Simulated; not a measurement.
# Bi2CdI2Se4, a composed functional: a self-consistent calculation at fixed positions

Program: an electronic-structure code (development build), plane waves with its own PAW datasets. The cell is a crystal's, with a point defect. It was generated, and needn't be a real material.

## Input

Lengths are in Å, energies in eV and positions fractional. Keys for the starting density, mixing and convergence are left out.

```yaml
crystal:
  lattice:
    - [0.024919, 4.245483, -0.076559]
    - [6.807161, -2.082143, 0.031113]
    - [0.167018, 0.187065, -10.331401]
  atoms:
    - { symbol: Bi, position: [0.297514, 0.585453, 0.314899] }
    - { symbol: Bi, position: [0.757574, 0.454449, 0.668195] }
    - { symbol: Cd, position: [0.906261, 0.976769, 0.033561] }
    - { symbol: I, position: [0.316752, 0.716848, 0.945721] }
    - { symbol: I, position: [0.698846, 0.292572, 0.067004] }
    - { symbol: Se, position: [0.85484, 0.827556, 0.255983] }
    - { symbol: Se, position: [0.057131, 0.174572, 0.731963] }
    - { symbol: Se, position: [0.483993, 0.76886, 0.560202] }
    - { symbol: Se, position: [0.63644, 0.274763, 0.447559] }
kpoints:
  mp_grid: { grid: [5, 3, 2], shift: [0.0, 0.5, 0.5] }
magnetization:
  spin_polarized: false
scf:
  occupations: { method: methfessel_paxton, width: 0.2344 }
  lower_state_search: "off"
hamiltonian:
  pseudopotentials: { kind: paw }
  xc:
    exchange: { pbe: { weight: 1.0, kappa: 1.088, mu: 0.2132 } }
    correlation: pbe
basis:
  ecutwfc: 420
```

## Result

- Free energy: -69939.0939 eV per cell, -7771.0104 eV per atom (its zero depends on the PAW datasets)
- Energy extrapolated to zero smearing: -69939.0855 eV per cell
- Valence electrons: 148
- k-points at the start of the run: 15
- Spin: not polarised

Electrons near each atom are the smooth valence density's integral over a sphere (radii in Å: Bi 1.40, Cd 1.40, I 1.40, Se 1.40). The spheres may overlap, only waves up to 11 Å⁻¹ are summed, and the values aren't ionic charges.

| Atom | Electrons |
|---|---|
| Bi 1 | 12.67 |
| Bi 2 | 12.68 |
| Cd 3 | 18.75 |
| I 4 | 15.10 |
| I 5 | 15.11 |
| Se 6 | 15.07 |
| Se 7 | 14.78 |
| Se 8 | 14.74 |
| Se 9 | 14.83 |

Long-wave Fourier components of the smooth valence density, as its integral over the cell times exp(-iG·r), in electrons:

| h k l | d, Å | Re | Im |
|---|---|---|---|
| 0 0 1 | 10.326 | 5.04 | -5.24 |
| 0 1 0 | 6.818 | 0.62 | 5.74 |
| 0 1 1 | 5.735 | 34.1 | 0.95 |
| 0 1 -1 | 5.646 | 5.92 | 5.95 |
| 0 0 2 | 5.163 | 15.7 | -13.2 |
| 0 1 2 | 4.150 | -0.14 | -6.16 |
| 0 1 -2 | 4.083 | 17.9 | 7.19 |
| 1 0 0 | 4.064 | 0.31 | 23.6 |
| 1 -1 0 | 4.039 | -0.99 | 16.5 |
| 1 0 1 | 3.834 | 33.7 | 1.94 |
| 1 -1 1 | 3.799 | 1.04 | 0.35 |
| 1 0 -1 | 3.732 | 11.6 | -2.41 |
| 1 -1 -1 | 3.724 | 11.2 | 8.80 |
| 0 0 3 | 3.442 | 32.0 | -5.55 |

This state isn't known to be the ground state.
